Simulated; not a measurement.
# Cs2Zr2Cu2Se6, r2SCAN: a self-consistent calculation at fixed positions

Program: an electronic-structure code (development build), plane waves with its own PAW datasets. The cell is strained, with displaced atoms. It was generated, and needn't be a real material.

## Input

Lengths are in Å, energies in eV and positions fractional. Keys for the starting density, mixing and convergence are left out.

```yaml
crystal:
  lattice:
    - [3.864569, -0.076461, 0.142166]
    - [2.087448, -8.1682, 0.170346]
    - [-0.372078, 0.128019, -10.112069]
  atoms:
    - { symbol: Cs, position: [0.743817, 0.512074, 0.750452] }
    - { symbol: Cs, position: [0.245536, 0.487849, 0.246236] }
    - { symbol: Zr, position: [0.009703, 0.00383, 0.004914] }
    - { symbol: Zr, position: [0.996438, 0.001423, 0.500092] }
    - { symbol: Cu, position: [0.471776, 0.068084, 0.751339] }
    - { symbol: Cu, position: [0.538339, 0.939222, 0.245717] }
    - { symbol: Se, position: [0.384839, 0.22338, 0.949048] }
    - { symbol: Se, position: [0.622008, 0.77558, 0.444904] }
    - { symbol: Se, position: [0.619201, 0.765204, 0.054048] }
    - { symbol: Se, position: [0.373736, 0.225225, 0.55171] }
    - { symbol: Se, position: [0.048829, 0.888657, 0.751749] }
    - { symbol: Se, position: [0.939277, 0.118102, 0.254873] }
kpoints:
  mp_grid: { grid: [5, 3, 2], shift: [0.5, 0.5, 0.0] }
magnetization:
  spin_polarized: false
scf:
  occupations: { method: fermi_dirac }
  lower_state_search: "off"
hamiltonian:
  pseudopotentials: { kind: paw }
  xc: r2scan
total_charge: 2
basis:
  ecutwfc: 500
```

## Result

- Free energy: -65925.3074 eV per cell, -5493.7756 eV per atom (its zero depends on the PAW datasets)
- Energy extrapolated to zero smearing: -65925.1828 eV per cell
- Valence electrons: 174
- k-points at the start of the run: 16
- Spin: not polarised

Electrons near each atom are the smooth valence density's integral over a sphere (radii in Å: Cs 1.40, Zr 1.40, Cu 1.40, Se 1.40). The spheres may overlap, only waves up to 11 Å⁻¹ are summed, and the values aren't ionic charges.

| Atom | Electrons |
|---|---|
| Cs 1 | 6.66 |
| Cs 2 | 6.67 |
| Zr 3 | 9.80 |
| Zr 4 | 9.82 |
| Cu 5 | 18.66 |
| Cu 6 | 18.64 |
| Se 7 | 15.10 |
| Se 8 | 15.05 |
| Se 9 | 15.02 |
| Se 10 | 15.06 |
| Se 11 | 15.11 |
| Se 12 | 15.14 |

Long-wave Fourier components of the smooth valence density, as its integral over the cell times exp(-iG·r), in electrons:

| h k l | d, Å | Re | Im |
|---|---|---|---|
| 0 0 1 | 10.090 | 0.61 | -0.92 |
| 0 1 0 | 8.124 | 70.8 | -1.46 |
| 0 1 -1 | 6.399 | -13.1 | 0.48 |
| 0 1 1 | 6.258 | 12.0 | 0.54 |
| 0 0 2 | 5.045 | -12.2 | -0.25 |
| 0 1 -2 | 4.330 | -18.3 | -0.29 |
| 0 1 2 | 4.243 | -17.3 | 0.85 |
| 0 2 0 | 4.062 | 1.34 | -3.32 |
| 0 2 -1 | 3.798 | -4.20 | -1.59 |
| 1 1 0 | 3.783 | -33.1 | 0.88 |
| 0 2 1 | 3.739 | 4.48 | -0.87 |
| 1 0 0 | 3.719 | -29.2 | 1.56 |
| 1 1 -1 | 3.635 | 16.8 | -1.11 |
| 1 0 -1 | 3.566 | -18.8 | -0.30 |

This state isn't known to be the ground state.
